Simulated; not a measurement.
# Mg6Sb4, a composed functional: a self-consistent calculation at fixed positions

Program: an electronic-structure code (development build), plane waves with its own PAW datasets. The cell is a known structure type with other elements put in, at an estimated volume, with no exact symmetry. It was generated, and needn't be a real material.

## Input

Lengths are in Å, energies in eV and positions fractional. Keys for the starting density, mixing and convergence are left out.

```yaml
crystal:
  lattice:
    - [6.59216233, 3.77961602, -0.02349195]
    - [-2.23348734, 3.84214328, 0.00103457]
    - [-0.01938846, -0.00930515, 6.97145228]
  atoms:
    - { symbol: Mg, position: [0.162663, 0.464554, 0.627694] }
    - { symbol: Mg, position: [0.664886, 0.003587, 0.631443] }
    - { symbol: Mg, position: [0.332173, 0.987232, 0.351992] }
    - { symbol: Mg, position: [0.836571, 0.520317, 0.367079] }
    - { symbol: Sb, position: [0.183469, 0.486433, 0.236956] }
    - { symbol: Sb, position: [0.656444, 0.975259, 0.236085] }
    - { symbol: Sb, position: [0.343323, 0.996365, 0.764622] }
    - { symbol: Sb, position: [0.840501, 0.489696, 0.769835] }
    - { symbol: Mg, position: [0.00149, 0.000852, 0.994327] }
    - { symbol: Mg, position: [0.496361, 0.488466, 0.987219] }
kpoints:
  mp_grid: { grid: [3, 4, 3], shift: [0.5, 0.5, 0.5] }
magnetization:
  spin_polarized: false
scf:
  occupations: { method: fermi_dirac }
  lower_state_search: "off"
hamiltonian:
  pseudopotentials: { kind: paw }
  xc: { exchange: rpw86, correlation: pbe }
basis:
  ecutwfc: 420
```

## Result

- Free energy: -37743.7246 eV per cell, -3774.3725 eV per atom (its zero depends on the PAW datasets)
- Energy extrapolated to zero smearing: -37743.7235 eV per cell
- Valence electrons: 120
- k-points at the start of the run: 18
- Spin: not polarised

Electrons near each atom are the smooth valence density's integral over a sphere (radii in Å: Mg 1.40, Sb 1.40). The spheres may overlap, only waves up to 11 Å⁻¹ are summed, and the values aren't ionic charges.

| Atom | Electrons |
|---|---|
| Mg 1 | 9.12 |
| Mg 2 | 9.12 |
| Mg 3 | 9.21 |
| Mg 4 | 9.07 |
| Sb 5 | 13.43 |
| Sb 6 | 13.40 |
| Sb 7 | 13.39 |
| Sb 8 | 13.39 |
| Mg 9 | 8.77 |
| Mg 10 | 8.82 |

Long-wave Fourier components of the smooth valence density, as its integral over the cell times exp(-iG·r), in electrons:

| h k l | d, Å | Re | Im |
|---|---|---|---|
| 1 0 0 | 7.599 | -1.92 | -1.35 |
| 0 0 1 | 6.971 | -0.79 | 0.17 |
| 1 0 -1 | 5.153 | 1.22 | -1.68 |
| 1 0 1 | 5.121 | -2.31 | 1.02 |
| 0 1 0 | 4.444 | 0.19 | -0.62 |
| 1 -1 0 | 3.846 | -19.2 | 2.47 |
| 1 1 0 | 3.826 | -25.3 | -1.33 |
| 2 0 0 | 3.799 | -19.3 | 1.80 |
| 0 1 1 | 3.748 | 4.12 | -0.74 |
| 0 1 -1 | 3.747 | -3.55 | 0.10 |
| 0 0 2 | 3.486 | -28.4 | 2.38 |
| 1 -1 -1 | 3.373 | 7.41 | 0.73 |
| 1 -1 1 | 3.363 | 36.1 | -3.75 |
| 1 1 -1 | 3.358 | 9.67 | -1.88 |

This state isn't known to be the ground state.
